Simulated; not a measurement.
# Sb2Te2S, PBE: a self-consistent calculation at fixed positions

Program: an electronic-structure code (development build), plane waves with its own PAW datasets. The cell is a crystal's, with a point defect. It was generated, and needn't be a real material.

## Input

Lengths are in Å, energies in eV and positions fractional. Keys for the starting density, mixing and convergence are left out.

```yaml
crystal:
  lattice:
    - [2.164523, 3.62938, 0.006912]
    - [-2.182183, 3.639576, -0.058077]
    - [0.16074, -2.493371, 10.231288]
  atoms:
    - { symbol: Sb, position: [0.40271, 0.394045, 0.195131] }
    - { symbol: Sb, position: [0.659772, 0.498146, 0.819825] }
    - { symbol: Te, position: [0.793044, 0.696389, 0.357517] }
    - { symbol: Te, position: [0.305528, 0.058123, 0.674948] }
    - { symbol: S, position: [0.938523, 0.968213, 0.009348] }
kpoints:
  mp_grid: { grid: [5, 5, 2], shift: [0.0, 0.0, 0.5] }
magnetization:
  spin_polarized: false
scf:
  occupations: { method: cold, width: 0.0688 }
  lower_state_search: "off"
hamiltonian:
  pseudopotentials: { kind: paw }
  xc: pbe
basis:
  ecutwfc: 420
```

## Result

- Free energy: -27830.9770 eV per cell, -5566.1954 eV per atom (its zero depends on the PAW datasets)
- Energy extrapolated to zero smearing: -27830.9769 eV per cell
- Valence electrons: 68
- k-points at the start of the run: 25
- Spin: not polarised

Electrons near each atom are the smooth valence density's integral over a sphere (radii in Å: Sb 1.40, Te 1.40, S 1.32). The spheres may overlap, only waves up to 11 Å⁻¹ are summed, and the values aren't ionic charges.

| Atom | Electrons |
|---|---|
| Sb 1 | 12.89 |
| Sb 2 | 12.92 |
| Te 3 | 14.10 |
| Te 4 | 14.11 |
| S 5 | 5.10 |

Long-wave Fourier components of the smooth valence density, as its integral over the cell times exp(-iG·r), in electrons:

| h k l | d, Å | Re | Im |
|---|---|---|---|
| 0 0 1 | 10.210 | 0.06 | 0.81 |
| 0 0 2 | 5.105 | -22.7 | 3.25 |
| 1 0 0 | 3.703 | -11.4 | 4.34 |
| 0 1 0 | 3.695 | -8.13 | 0.67 |
| 0 1 -1 | 3.658 | -11.7 | -16.2 |
| 1 1 -1 | 3.615 | -7.41 | 1.47 |
| 1 0 -1 | 3.602 | -6.21 | 3.91 |
| 1 1 0 | 3.525 | -6.62 | -5.75 |
| 0 0 3 | 3.403 | 5.03 | -4.23 |
| 1 0 1 | 3.373 | 1.85 | -1.79 |
| 0 1 1 | 3.316 | -0.42 | 3.60 |
| 1 1 -2 | 3.301 | -3.32 | 6.94 |
| 0 1 -2 | 3.238 | 25.3 | 18.8 |
| 1 0 -2 | 3.155 | 38.8 | -2.39 |

This state isn't known to be the ground state.
